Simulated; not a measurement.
# S2HoK, PBE with spin-orbit coupling: a self-consistent calculation at fixed positions

Program: an electronic-structure code (development build), plane waves with its own PAW datasets. The cell is a known structure type with other elements put in, at an estimated volume. It was generated, and needn't be a real material.

## Input

Lengths are in Å, energies in eV and positions fractional. Keys for the starting density, mixing and convergence are left out.

```yaml
crystal:
  lattice:
    - [4.182588, 0.0, 0.0]
    - [-2.091294, 3.622232, 0.0]
    - [-2.091294, 1.207411, 7.168258]
  atoms:
    - { symbol: S, position: [0.23718, 0.76282, 0.71154] }
    - { symbol: S, position: [0.76282, 0.23718, 0.28846] }
    - { symbol: Ho, position: [0.5, 0.5, 0.5], spin: 4, spin_axis: [1.0, 0.0, 0.0] }
    - { symbol: K, position: [0.0, 0.0, 0.0] }
kpoints:
  mp_grid: { grid: [5, 5, 3], shift: [0.0, 0.0, 0.5] }
magnetization:
  noncollinear: true
  spin_orbit: true
scf:
  occupations: { method: fermi_dirac }
hamiltonian:
  pseudopotentials: { kind: paw_fr }
  xc: pbe
basis:
  ecutwfc: 420
```

## Result

- Free energy: -14681.5022 eV per cell, -3670.3755 eV per atom (its zero depends on the PAW datasets)
- Energy extrapolated to zero smearing: -14681.4872 eV per cell
- Valence electrons: 42
- k-points at the start of the run: 38
- Spin: spinor wavefunctions
- Total spin moment of the cell: about (3.3, -1.6, 0.8) μB

Electrons near each atom are the smooth valence density's integral over a sphere (radii in Å: S 1.32, Ho 1.40, K 1.40). The spheres may overlap, only waves up to 11 Å⁻¹ are summed, and the values aren't ionic charges. The spin moments are the program's own, under a smooth weight round each atom that overlaps its neighbours', so an atom can show some of a neighbour's spin and they needn't add up to the total.

| Atom | Electrons | Spin moment (x, y, z), μB |
|---|---|---|
| S 1 | 5.32 | 0.04, -0.02, 0.01 |
| S 2 | 5.32 | 0.04, -0.02, 0.01 |
| Ho 3 | 18.68 | 3.03, -1.50, 0.79 |
| K 4 | 7.87 | 0.00, 0.00, 0.00 |

Long-wave Fourier components of the smooth valence density, as its integral over the cell times exp(-iG·r), in electrons:

| h k l | d, Å | Re | Im |
|---|---|---|---|
| 0 0 1 | 7.168 | -13.6 | 0.00 |
| 0 0 2 | 3.584 | 14.6 | 0.00 |
| 0 1 0 | 3.572 | -8.49 | 0.00 |
| 1 0 0 | 3.572 | -8.49 | 0.00 |
| 1 -1 -1 | 3.572 | -8.49 | 0.00 |
| 0 1 1 | 3.433 | 13.7 | 0.00 |
| 1 0 -1 | 3.433 | 13.7 | 0.00 |
| 1 -1 0 | 3.433 | 13.7 | 0.00 |
| 0 1 -1 | 3.004 | 23.6 | 0.00 |
| 1 0 1 | 3.004 | 23.6 | 0.00 |
| 1 -1 -2 | 3.004 | 23.6 | 0.00 |
| 0 1 2 | 2.771 | -6.21 | 0.00 |
| 1 0 -2 | 2.771 | -6.21 | 0.00 |
| 1 -1 1 | 2.771 | -6.21 | 0.00 |

This state isn't known to be the ground state. An open f shell has many self-consistent states, and a run often ends in a higher one.
